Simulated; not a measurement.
# BiNiHo, r2SCAN: a self-consistent calculation at fixed positions

Program: an electronic-structure code (development build), plane waves with its own PAW datasets. The cell is a known structure type with other elements put in, at an estimated volume. It was generated, and needn't be a real material.

## Input

Lengths are in Å, energies in eV and positions fractional. Keys for the starting density, mixing and convergence are left out.

```yaml
crystal:
  lattice:
    - [0.0, 3.226807, 3.226807]
    - [3.226807, 0.0, 3.226807]
    - [3.226807, 3.226807, 0.0]
  atoms:
    - { symbol: Bi, position: [0.0, 0.0, 0.0] }
    - { symbol: Ni, position: [0.25, 0.25, 0.25] }
    - { symbol: Ho, position: [0.5, 0.5, 0.5] }
kpoints:
  mp_grid: { grid: [5, 5, 5], shift: [0.0, 0.0, 0.0] }
magnetization:
  spin_polarized: false
scf:
  occupations: { method: fermi_dirac, width: 0.0303 }
  lower_state_search: standard
hamiltonian:
  pseudopotentials: { kind: paw }
  xc: r2scan
basis:
  ecutwfc: 500
```

## Result

- Free energy: -29585.9401 eV per cell, -9861.9800 eV per atom (its zero depends on the PAW datasets)
- Energy extrapolated to zero smearing: -29585.8934 eV per cell
- Valence electrons: 54
- k-points at the start of the run: 63 (the crystal's symmetry wasn't imposed)
- Spin: not polarised

Electrons near each atom are the smooth valence density's integral over a sphere (radii in Å: Bi 1.40, Ni 1.38, Ho 1.40). The spheres may overlap, only waves up to 11 Å⁻¹ are summed, and the values aren't ionic charges.

| Atom | Electrons |
|---|---|
| Bi 1 | 13.04 |
| Ni 2 | 17.66 |
| Ho 3 | 18.96 |

Long-wave Fourier components of the smooth valence density, as its integral over the cell times exp(-iG·r), in electrons:

| h k l | d, Å | Re | Im |
|---|---|---|---|
| 0 1 0 | 3.726 | -5.69 | -15.0 |
| 1 0 0 | 3.726 | -5.69 | -15.0 |
| 0 0 1 | 3.726 | -5.69 | -15.0 |
| 1 1 1 | 3.726 | -5.69 | 15.0 |
| 0 1 1 | 3.227 | 8.59 | 0.00 |
| 1 0 1 | 3.227 | 8.59 | 0.00 |
| 1 1 0 | 3.227 | 8.59 | 0.00 |
| 1 -1 0 | 2.282 | 27.9 | 0.00 |
| 0 1 -1 | 2.282 | 27.9 | 0.00 |
| 1 0 -1 | 2.282 | 27.9 | 0.00 |
| 1 2 1 | 2.282 | 27.9 | 0.00 |
| 2 1 1 | 2.282 | 27.9 | 0.00 |
| 1 1 2 | 2.282 | 27.9 | 0.00 |
| 1 2 0 | 1.946 | -4.98 | 10.2 |

This state isn't known to be the ground state.
